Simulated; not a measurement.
# Sn2Ta6, PBE: a self-consistent calculation at fixed positions

Program: an electronic-structure code (development build), plane waves with its own PAW datasets. The cell matches entry 4123983 of the Crystallography Open Database, at 1.018 times its volume per atom.

## Input

Lengths are in Å, energies in eV and positions fractional. Keys for the starting density, mixing and convergence are left out.

```yaml
crystal:
  lattice:
    - [5.308161, 0.0, 0.0]
    - [0.0, 5.308161, 0.0]
    - [0.0, 0.0, 5.308161]
  atoms:
    - { symbol: Sn, position: [0.0, 0.0, 0.0] }
    - { symbol: Sn, position: [0.5, 0.5, 0.5] }
    - { symbol: Ta, position: [0.25, 0.0, 0.5] }
    - { symbol: Ta, position: [0.5, 0.75, 0.0] }
    - { symbol: Ta, position: [0.75, 0.0, 0.5] }
    - { symbol: Ta, position: [0.5, 0.25, 0.0] }
    - { symbol: Ta, position: [0.0, 0.5, 0.75] }
    - { symbol: Ta, position: [0.0, 0.5, 0.25] }
kpoints:
  mp_grid: { grid: [4, 4, 4], shift: [0.5, 0.5, 0.5] }
magnetization:
  spin_polarized: false
scf:
  occupations: { method: methfessel_paxton, width: 0.2703 }
  lower_state_search: "off"
hamiltonian:
  pseudopotentials: { kind: paw }
  xc: pbe
basis:
  ecutwfc: 420
```

## Result

- Free energy: -71642.2094 eV per cell, -8955.2762 eV per atom (its zero depends on the PAW datasets)
- Energy extrapolated to zero smearing: -71642.1981 eV per cell
- Valence electrons: 106
- k-points at the start of the run: 4
- Spin: not polarised

Electrons near each atom are the smooth valence density's integral over a sphere (radii in Å: Sn 1.40, Ta 1.40). The spheres may overlap, only waves up to 11 Å⁻¹ are summed, and the values aren't ionic charges.

| Atom | Electrons |
|---|---|
| Sn 1 | 12.60 |
| Sn 2 | 12.60 |
| Ta 3 | 11.28 |
| Ta 4 | 11.28 |
| Ta 5 | 11.28 |
| Ta 6 | 11.28 |
| Ta 7 | 11.28 |
| Ta 8 | 11.28 |

Long-wave Fourier components of the smooth valence density, as its integral over the cell times exp(-iG·r), in electrons:

| h k l | d, Å | Re | Im |
|---|---|---|---|
| 0 1 1 | 3.753 | 2.78 | 0.00 |
| 0 1 -1 | 3.753 | 2.78 | 0.00 |
| 1 0 1 | 3.753 | 2.78 | 0.00 |
| 1 0 -1 | 3.753 | 2.78 | 0.00 |
| 1 1 0 | 3.753 | 2.78 | 0.00 |
| 1 -1 0 | 3.753 | 2.78 | 0.00 |
| 0 0 2 | 2.654 | 25.9 | 0.00 |
| 0 2 0 | 2.654 | 25.9 | 0.00 |
| 2 0 0 | 2.654 | 25.9 | 0.00 |
| 0 1 2 | 2.374 | 18.6 | 0.00 |
| 0 1 -2 | 2.374 | 18.6 | 0.00 |
| 0 2 1 | 2.374 | -18.6 | 0.00 |
| 0 2 -1 | 2.374 | -18.6 | 0.00 |
| 1 0 2 | 2.374 | -18.6 | 0.00 |

This state isn't known to be the ground state.
